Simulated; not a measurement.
# Cs4O8Li2V2, PBE: a self-consistent calculation at fixed positions

Program: an electronic-structure code (development build), plane waves with its own PAW datasets. The cell is strained, with displaced atoms. It was generated, and needn't be a real material.

## Input

Lengths are in Å, energies in eV and positions fractional. Keys for the starting density, mixing and convergence are left out.

```yaml
crystal:
  lattice:
    - [6.219507, -0.235709, 0.032663]
    - [3.345771, -6.557304, 0.193841]
    - [-0.043631, 0.236805, -8.291391]
  atoms:
    - { symbol: Cs, position: [0.396616, 0.211345, 0.044985] }
    - { symbol: Cs, position: [0.610913, 0.791686, 0.548844] }
    - { symbol: O, position: [0.363192, 0.28126, 0.407406] }
    - { symbol: O, position: [0.64003, 0.713681, 0.912541] }
    - { symbol: O, position: [0.105411, 0.330508, 0.710832] }
    - { symbol: O, position: [0.894957, 0.671751, 0.211009] }
    - { symbol: O, position: [0.576089, 0.315303, 0.710326] }
    - { symbol: O, position: [0.424364, 0.684871, 0.210979] }
    - { symbol: Li, position: [0.798835, 0.407057, 0.817762] }
    - { symbol: Li, position: [0.196233, 0.601588, 0.313977] }
    - { symbol: Cs, position: [0.939491, 0.138157, 0.407651] }
    - { symbol: Cs, position: [0.079134, 0.850863, 0.902828] }
    - { symbol: O, position: [0.15779, 0.669014, 0.563256] }
    - { symbol: O, position: [0.83114, 0.332988, 0.067952] }
    - { symbol: V, position: [0.29387, 0.400427, 0.609404] }
    - { symbol: V, position: [0.70938, 0.601871, 0.099955] }
kpoints:
  mp_grid: { grid: [4, 3, 2], shift: [0.0, 0.5, 0.5] }
magnetization:
  spin_polarized: false
scf:
  occupations: { method: fermi_dirac, width: 0.0459 }
  lower_state_search: "off"
hamiltonian:
  pseudopotentials: { kind: paw }
  xc: pbe
basis:
  ecutwfc: 420
```

## Result

- Free energy: -33472.5996 eV per cell, -2092.0375 eV per atom (its zero depends on the PAW datasets)
- Energy extrapolated to zero smearing: -33472.5996 eV per cell
- Valence electrons: 116
- k-points at the start of the run: 12
- Spin: not polarised

Electrons near each atom are the smooth valence density's integral over a sphere (radii in Å: Cs 1.40, O 0.95, Li 1.40, V 1.40). The spheres may overlap, only waves up to 11 Å⁻¹ are summed, and the values aren't ionic charges.

| Atom | Electrons |
|---|---|
| Cs 1 | 6.69 |
| Cs 2 | 6.69 |
| O 3 | 5.60 |
| O 4 | 5.66 |
| O 5 | 5.67 |
| O 6 | 5.69 |
| O 7 | 5.64 |
| O 8 | 5.61 |
| Li 9 | 3.35 |
| Li 10 | 3.29 |
| Cs 11 | 6.69 |
| Cs 12 | 6.69 |
| O 13 | 5.63 |
| O 14 | 5.65 |
| V 15 | 14.09 |
| V 16 | 14.33 |

Long-wave Fourier components of the smooth valence density, as its integral over the cell times exp(-iG·r), in electrons:

| h k l | d, Å | Re | Im |
|---|---|---|---|
| 0 0 1 | 8.281 | 0.40 | 0.54 |
| 0 1 0 | 6.418 | -29.0 | 0.56 |
| 1 1 0 | 5.757 | -8.33 | 0.36 |
| 1 0 0 | 5.432 | -5.31 | -0.07 |
| 0 1 -1 | 5.215 | -12.3 | 11.4 |
| 0 1 1 | 4.942 | 10.5 | 10.2 |
| 1 1 -1 | 4.799 | 10.4 | -23.3 |
| 1 1 1 | 4.658 | -10.3 | -23.5 |
| 1 0 1 | 4.578 | 8.85 | 23.0 |
| 1 0 -1 | 4.507 | -10.3 | 23.4 |
| 0 0 2 | 4.141 | 6.72 | -20.3 |
| 1 2 0 | 3.651 | 19.8 | -0.39 |
| 0 1 -2 | 3.571 | 5.80 | -20.4 |
| 1 1 -2 | 3.413 | -3.39 | -9.11 |

This state isn't known to be the ground state.
